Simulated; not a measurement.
# COEu, PBE: a self-consistent calculation at fixed positions

Program: an electronic-structure code (development build), plane waves with its own PAW datasets. The cell is a known structure type with other elements put in, at an estimated volume. It was generated, and needn't be a real material.

## Input

Lengths are in Å, energies in eV and positions fractional. Keys for the starting density, mixing and convergence are left out.

```yaml
crystal:
  lattice:
    - [2.68029906, 2.5245408, 0.0]
    - [2.68029906, -2.5245408, 0.0]
    - [-0.2795973, 0.0, -3.61718951]
  atoms:
    - { symbol: C, position: [0.426, 0.426, 0.635] }
    - { symbol: O, position: [0.583, 0.583, 0.456] }
    - { symbol: Eu, position: [0.0, 0.0, 0.0], spin: 7, spin_axis: [1.0, 0.0, 0.0] }
kpoints:
  mp_grid: { grid: [5, 5, 5], shift: [0.5, 0.5, 0.5] }
magnetization:
  noncollinear: true
  spin_orbit: false
  spin_spiral: { q: [0.0, 0.0, 0.0] }
scf:
  occupations: { method: fermi_dirac, width: 0.0174 }
hamiltonian:
  pseudopotentials: { kind: paw }
  xc: pbe
basis:
  ecutwfc: 420
```

## Result

- Free energy: -9582.7726 eV per cell, -3194.2575 eV per atom (its zero depends on the PAW datasets)
- Energy extrapolated to zero smearing: -9582.7717 eV per cell
- Valence electrons: 27
- k-points at the start of the run: 39
- Spin: spinor wavefunctions

Electrons near each atom are the smooth valence density's integral over a sphere (radii in Å: C 1.06, O 0.95, Eu 1.40). The spheres may overlap, only waves up to 11 Å⁻¹ are summed, and the values aren't ionic charges. The spin moments are the program's own, under a smooth weight round each atom that overlaps its neighbours', so an atom can show some of a neighbour's spin and they needn't add up to the total. Each is in the spiral's frame at its atom.

| Atom | Electrons | Spin moment (x, y, z), μB |
|---|---|---|
| C 1 | 5.14 | -0.01, 0.00, 0.00 |
| O 2 | 6.16 | 0.02, 0.00, 0.00 |
| Eu 3 | 14.87 | 6.49, 0.00, 0.00 |

Long-wave Fourier components of the smooth valence density, as its integral over the cell times exp(-iG·r), in electrons:

| h k l | d, Å | Re | Im |
|---|---|---|---|
| 0 1 0 | 3.670 | 4.76 | 1.09 |
| 1 0 0 | 3.670 | 4.76 | 1.09 |
| 0 0 1 | 3.617 | 4.91 | 0.83 |
| 1 1 0 | 2.672 | 11.8 | -1.83 |
| 0 1 -1 | 2.647 | 11.7 | -0.97 |
| 1 0 -1 | 2.647 | 11.7 | -0.97 |
| 1 -1 0 | 2.525 | 13.9 | 0.00 |
| 0 1 1 | 2.511 | 13.6 | -1.62 |
| 1 0 1 | 2.511 | 13.6 | -1.62 |
| 1 1 -1 | 2.233 | 6.85 | 2.05 |
| 1 1 1 | 2.074 | 2.80 | 2.09 |
| 1 -1 1 | 2.070 | 2.47 | 0.07 |
| 1 -1 -1 | 2.070 | 2.47 | -0.07 |
| 0 2 0 | 1.835 | 7.15 | -1.56 |

This state isn't known to be the ground state.
